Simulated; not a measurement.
# H2Hf, a composed functional with spin-orbit coupling: a self-consistent calculation at fixed positions

Program: an electronic-structure code (development build), plane waves with its own PAW datasets. The cell matches entry 2310961 of the Crystallography Open Database, at 0.980 times its volume per atom.

## Input

Lengths are in Å, energies in eV and positions fractional. Keys for the starting density, mixing and convergence are left out.

```yaml
crystal:
  lattice:
    - [-1.727489, 1.727489, 2.166066]
    - [1.727489, -1.727489, 2.166066]
    - [1.727489, 1.727489, -2.166066]
  atoms:
    - { symbol: H, position: [0.75, 0.25, 0.5] }
    - { symbol: H, position: [0.25, 0.75, 0.5] }
    - { symbol: Hf, position: [0.0, 0.0, 0.0] }
kpoints:
  mp_grid: { grid: [4, 4, 5], shift: [0, 0, 0] }
magnetization:
  noncollinear: true
  spin_orbit: true
scf:
  occupations: { method: cold, width: 0.1038 }
hamiltonian:
  pseudopotentials: { kind: paw_fr }
  xc: { exchange: pbe, correlation: pbe, exx: { coeff: 0.428 } }
basis:
  ecutwfc: 420
```

## Result

The hybrid ran on the mesh above. Its free energy and density were then corrected to a 7×7×7 mesh, by adding the change that a PBE run showed between the two meshes.

- Free energy: -15741.5714 eV per cell, -5247.1905 eV per atom (its zero depends on the PAW datasets)
- Valence electrons: 28
- Spin: spinor wavefunctions, with every site's spin moment under 0.01 μB

Electrons near each atom are the smooth valence density's integral over a sphere (radii in Å: H 0.66, Hf 1.40). The spheres may overlap, only waves up to 11 Å⁻¹ are summed, and the values aren't ionic charges.

| Atom | Electrons |
|---|---|
| H 1 | 0.75 |
| H 2 | 0.75 |
| Hf 3 | 24.11 |

Long-wave Fourier components of the smooth valence density, as its integral over the cell times exp(-iG·r), in electrons:

| h k l | d, Å | Re | Im |
|---|---|---|---|
| 1 0 -1 | 2.701 | 16.0 | 0.00 |
| 0 1 0 | 2.701 | 16.0 | 0.00 |
| 0 1 -1 | 2.701 | 16.0 | 0.00 |
| 1 0 0 | 2.701 | 16.0 | 0.00 |
| 0 0 1 | 2.443 | 13.7 | 0.00 |
| 1 -1 0 | 2.443 | 13.7 | 0.00 |
| 1 1 -1 | 2.166 | 12.2 | 0.00 |
| 1 -1 -1 | 1.728 | 10.7 | 0.00 |
| 1 -1 1 | 1.728 | 10.7 | 0.00 |
| 0 2 -1 | 1.621 | 9.72 | 0.00 |
| 1 1 0 | 1.621 | 9.72 | 0.00 |
| 1 1 -2 | 1.621 | 9.72 | 0.00 |
| 2 0 -1 | 1.621 | 9.72 | 0.00 |
| 2 -1 -1 | 1.455 | 7.36 | 0.00 |

This state isn't known to be the ground state.
